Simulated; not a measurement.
# Cl3C, r2SCAN: a self-consistent calculation at fixed positions

Program: an electronic-structure code (development build), plane waves with its own PAW datasets. The cell is a known structure type with other elements put in, at an estimated volume. It was generated, and needn't be a real material.

## Input

Lengths are in Å, energies in eV and positions fractional. Keys for the starting density, mixing and convergence are left out.

```yaml
crystal:
  lattice:
    - [3.385118, 0.0, 0.0]
    - [-1.692559, 2.9316, 0.0]
    - [0.0, 0.0, 8.289887]
  atoms:
    - { symbol: Cl, position: [0.0, 0.0, 0.0] }
    - { symbol: Cl, position: [0.33333, 0.66667, 0.33333] }
    - { symbol: Cl, position: [0.66667, 0.33333, 0.66667] }
    - { symbol: C, position: [0.0, 0.0, 0.5] }
kpoints:
  mp_grid: { grid: [6, 6, 2], shift: [0.0, 0.0, 0.5] }
magnetization:
  spin_polarized: false
scf:
  occupations: { method: methfessel_paxton, width: 0.0653 }
  lower_state_search: "off"
hamiltonian:
  pseudopotentials: { kind: paw }
  xc: r2scan
basis:
  ecutwfc: 500
```

## Result

- Free energy: -3497.0587 eV per cell, -874.2647 eV per atom (its zero depends on the PAW datasets)
- Energy extrapolated to zero smearing: -3497.0580 eV per cell
- Valence electrons: 25
- k-points at the start of the run: 10
- Spin: not polarised

Electrons near each atom are the smooth valence density's integral over a sphere (radii in Å: Cl 1.28, C 1.06). The spheres may overlap, only waves up to 11 Å⁻¹ are summed, and the values aren't ionic charges.

| Atom | Electrons |
|---|---|
| Cl 1 | 5.88 |
| Cl 2 | 6.03 |
| Cl 3 | 6.03 |
| C 4 | 2.93 |

Long-wave Fourier components of the smooth valence density, as its integral over the cell times exp(-iG·r), in electrons:

| h k l | d, Å | Re | Im |
|---|---|---|---|
| 0 0 1 | 8.290 | -3.53 | 0.00 |
| 0 0 2 | 4.145 | 2.77 | 0.00 |
| 0 1 0 | 2.932 | 1.99 | 0.00 |
| 1 0 0 | 2.932 | 1.99 | 0.00 |
| 1 -1 0 | 2.932 | 1.99 | 0.00 |
| 0 1 1 | 2.764 | 7.22 | 0.00 |
| 0 1 -1 | 2.764 | -1.80 | 0.00 |
| 1 0 1 | 2.764 | -1.80 | 0.00 |
| 1 0 -1 | 2.764 | 7.22 | 0.00 |
| 1 -1 1 | 2.764 | 7.22 | 0.00 |
| 1 -1 -1 | 2.764 | -1.80 | 0.00 |
| 0 0 3 | 2.763 | 7.09 | 0.00 |
| 0 1 2 | 2.393 | 1.37 | 0.00 |
| 0 1 -2 | 2.393 | 8.25 | 0.00 |

This state isn't known to be the ground state.
